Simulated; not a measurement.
# W3Al6, PBE: a self-consistent calculation at fixed positions

Program: an electronic-structure code (development build), plane waves with its own PAW datasets. The cell is a crystal's, with a point defect. It was generated, and needn't be a real material.

## Input

Lengths are in Å, energies in eV and positions fractional. Keys for the starting density, mixing and convergence are left out.

```yaml
crystal:
  lattice:
    - [4.557545, -0.052539, -0.048325]
    - [-2.324272, 4.099687, -0.023207]
    - [-0.067315, -0.076192, 6.643985]
  atoms:
    - { symbol: W, position: [0.49531, 0.506094, 0.149601] }
    - { symbol: Al, position: [0.984063, 0.464157, 0.827186] }
    - { symbol: W, position: [0.509727, 0.993444, 0.526022] }
    - { symbol: Al, position: [0.828447, 0.146843, 0.150292] }
    - { symbol: Al, position: [0.679709, 0.833433, 0.82924] }
    - { symbol: Al, position: [0.830756, 0.692572, 0.491253] }
    - { symbol: W, position: [0.16053, 0.833113, 0.165584] }
    - { symbol: Al, position: [0.339815, 0.171706, 0.817485] }
    - { symbol: Al, position: [0.130159, 0.295191, 0.488496] }
kpoints:
  mp_grid: { grid: [5, 5, 3], shift: [0.0, 0.5, 0.0] }
magnetization:
  spin_polarized: false
scf:
  occupations: { method: fermi_dirac }
  lower_state_search: "off"
hamiltonian:
  pseudopotentials: { kind: paw }
  xc: pbe
basis:
  ecutwfc: 420
```

## Result

- Free energy: -34376.3664 eV per cell, -3819.5963 eV per atom (its zero depends on the PAW datasets)
- Energy extrapolated to zero smearing: -34376.3016 eV per cell
- Valence electrons: 60
- k-points at the start of the run: 38
- Spin: not polarised

Electrons near each atom are the smooth valence density's integral over a sphere (radii in Å: W 1.40, Al 1.40). The spheres may overlap, only waves up to 11 Å⁻¹ are summed, and the values aren't ionic charges.

| Atom | Electrons |
|---|---|
| W 1 | 12.87 |
| Al 2 | 2.59 |
| W 3 | 12.92 |
| Al 4 | 2.85 |
| Al 5 | 2.87 |
| Al 6 | 2.82 |
| W 7 | 12.83 |
| Al 8 | 2.86 |
| Al 9 | 2.75 |

Long-wave Fourier components of the smooth valence density, as its integral over the cell times exp(-iG·r), in electrons:

| h k l | d, Å | Re | Im |
|---|---|---|---|
| 0 0 1 | 6.641 | 1.14 | -14.5 |
| 0 1 0 | 4.072 | 4.92 | 7.87 |
| 1 -1 0 | 4.016 | -3.46 | -5.49 |
| 1 0 0 | 3.938 | -12.0 | -6.26 |
| 0 1 -1 | 3.508 | -17.0 | -1.14 |
| 1 -1 -1 | 3.447 | 15.7 | 0.68 |
| 0 1 1 | 3.436 | -4.28 | 7.40 |
| 1 0 -1 | 3.432 | 10.8 | -4.98 |
| 1 -1 1 | 3.426 | 4.63 | -8.40 |
| 1 0 1 | 3.344 | -1.00 | -2.75 |
| 0 0 2 | 3.321 | 1.24 | -16.4 |
| 0 1 -2 | 2.603 | 1.13 | -3.30 |
| 1 0 -2 | 2.576 | -0.80 | -1.98 |
| 1 -1 -2 | 2.568 | -1.92 | 4.28 |

This state isn't known to be the ground state.
